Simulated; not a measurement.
# Li2Ca2N2, r2SCAN: a self-consistent calculation at fixed positions

Program: an electronic-structure code (development build), plane waves with its own PAW datasets. The cell is a known structure type with other elements put in, at an estimated volume, with no exact symmetry. It was generated, and needn't be a real material.

## Input

Lengths are in Å, energies in eV and positions fractional. Keys for the starting density, mixing and convergence are left out.

```yaml
crystal:
  lattice:
    - [3.44118185, 0.01795624, 0.00026195]
    - [0.01795624, 3.46795656, -0.03234791]
    - [0.00055455, -0.0684828, 7.36598993]
  atoms:
    - { symbol: Li, position: [0.008942, 0.492939, 0.085606] }
    - { symbol: Li, position: [0.520022, 0.973705, 0.930019] }
    - { symbol: Ca, position: [0.991509, 0.475817, 0.644439] }
    - { symbol: Ca, position: [0.510353, 0.993355, 0.361428] }
    - { symbol: "N", position: [0.005069, 0.52287, 0.342516] }
    - { symbol: "N", position: [0.489124, 0.00569, 0.672994] }
kpoints:
  mp_grid: { grid: [5, 5, 3], shift: [0.0, 0.0, 0.5] }
magnetization:
  spin_polarized: false
scf:
  occupations: { method: fermi_dirac }
  lower_state_search: "off"
hamiltonian:
  pseudopotentials: { kind: paw }
  xc: r2scan
basis:
  ecutwfc: 500
```

## Result

- Free energy: -4825.3786 eV per cell, -804.2298 eV per atom (its zero depends on the PAW datasets)
- Energy extrapolated to zero smearing: -4825.3275 eV per cell
- Valence electrons: 36
- k-points at the start of the run: 38
- Spin: not polarised

Electrons near each atom are the smooth valence density's integral over a sphere (radii in Å: Li 1.40, Ca 1.40, N 1.02). The spheres may overlap, only waves up to 11 Å⁻¹ are summed, and the values aren't ionic charges.

| Atom | Electrons |
|---|---|
| Li 1 | 3.05 |
| Li 2 | 3.02 |
| Ca 3 | 8.77 |
| Ca 4 | 8.76 |
| N 5 | 4.77 |
| N 6 | 4.75 |

Long-wave Fourier components of the smooth valence density, as the integral over the cell of the density times exp(-iG·r), in electrons:

| h k l | d, Å | Re | Im |
|---|---|---|---|
| 0 0 1 | 7.365 | -11.5 | 0.22 |
| 0 0 2 | 3.683 | -4.70 | 0.30 |
| 0 1 0 | 3.467 | 0.07 | -0.04 |
| 1 0 0 | 3.441 | 0.04 | 0.47 |
| 0 1 -1 | 3.160 | -1.13 | 1.30 |
| 1 0 1 | 3.118 | -0.21 | 0.79 |
| 1 0 -1 | 3.117 | -0.25 | -1.07 |
| 0 1 1 | 3.115 | 1.43 | -0.56 |
| 0 1 -2 | 2.548 | 1.76 | -7.07 |
| 1 0 2 | 2.515 | -0.51 | -7.09 |
| 1 0 -2 | 2.514 | 0.24 | 7.31 |
| 0 1 2 | 2.501 | -1.52 | 7.32 |
| 1 1 0 | 2.455 | -18.2 | -0.46 |
| 0 0 3 | 2.455 | 14.2 | -1.32 |

This state isn't known to be the ground state.
